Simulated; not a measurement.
# Bi2Li2F8, RPBE: a self-consistent calculation at fixed positions

Program: an electronic-structure code (development build), plane waves with its own PAW datasets. The cell is strained, with displaced atoms. It was generated, and needn't be a real material.

## Input

Lengths are in Å, energies in eV and positions fractional. Keys for the starting density, mixing and convergence are left out.

```yaml
crystal:
  lattice:
    - [0.021607, 5.421326, -0.057598]
    - [5.293417, 0.021607, -0.055523]
    - [2.716789, 2.78296, -5.871617]
  atoms:
    - { symbol: Bi, position: [0.009413, 0.028523, 0.980982] }
    - { symbol: Bi, position: [0.75097, 0.261262, 0.502879] }
    - { symbol: Li, position: [0.506393, 0.506917, 0.983382] }
    - { symbol: Li, position: [0.25178, 0.74664, 0.488886] }
    - { symbol: F, position: [0.330297, 0.39734, 0.650183] }
    - { symbol: F, position: [0.150031, 0.270534, 0.158193] }
    - { symbol: F, position: [0.029594, 0.963932, 0.653721] }
    - { symbol: F, position: [0.679112, 0.567626, 0.166654] }
    - { symbol: F, position: [0.430531, 0.866824, 0.838134] }
    - { symbol: F, position: [0.599039, 0.974653, 0.364791] }
    - { symbol: F, position: [0.73144, 0.318543, 0.849974] }
    - { symbol: F, position: [0.052312, 0.672363, 0.346249] }
kpoints:
  mp_grid: { grid: [4, 4, 3], shift: [0.5, 0.5, 0.0] }
magnetization:
  spin_polarized: false
scf:
  occupations: { method: cold, width: 0.0115 }
  lower_state_search: "off"
hamiltonian:
  pseudopotentials: { kind: paw }
  xc: rpbe
basis:
  ecutwfc: 420
```

## Result

- Free energy: -31727.4249 eV per cell, -2643.9521 eV per atom (its zero depends on the PAW datasets)
- Energy extrapolated to zero smearing: -31727.4249 eV per cell
- Valence electrons: 92
- k-points at the start of the run: 24
- Spin: not polarised

Electrons near each atom are the smooth valence density's integral over a sphere (radii in Å: Bi 1.40, Li 1.40, F 0.96). The spheres may overlap, only waves up to 11 Å⁻¹ are summed, and the values aren't ionic charges.

| Atom | Electrons |
|---|---|
| Bi 1 | 12.38 |
| Bi 2 | 12.41 |
| Li 3 | 3.83 |
| Li 4 | 3.58 |
| F 5 | 6.73 |
| F 6 | 6.70 |
| F 7 | 6.70 |
| F 8 | 6.69 |
| F 9 | 6.71 |
| F 10 | 6.70 |
| F 11 | 6.72 |
| F 12 | 6.71 |

Long-wave Fourier components of the smooth valence density, as the integral over the cell of the density times exp(-iG·r), in electrons:

| h k l | d, Å | Re | Im |
|---|---|---|---|
| 0 0 1 | 5.813 | -1.61 | 1.71 |
| 1 0 1 | 4.953 | 8.23 | -7.94 |
| 1 0 0 | 4.873 | 7.23 | 7.35 |
| 0 1 1 | 4.855 | 9.11 | 8.37 |
| 0 1 0 | 4.780 | 7.08 | -11.0 |
| 1 1 1 | 3.801 | 1.49 | -1.28 |
| 1 -1 0 | 3.772 | 0.57 | 0.21 |
| 1 1 2 | 3.225 | 17.5 | 0.00 |
| 1 0 2 | 3.184 | -3.48 | -0.08 |
| 1 -1 1 | 3.164 | 18.2 | 1.10 |
| 1 -1 -1 | 3.164 | 17.6 | 0.22 |
| 0 1 2 | 3.158 | -2.92 | 1.94 |
| 1 1 0 | 3.139 | 17.6 | -4.25 |
| 1 0 -1 | 3.122 | -1.59 | 1.21 |

This state isn't known to be the ground state.
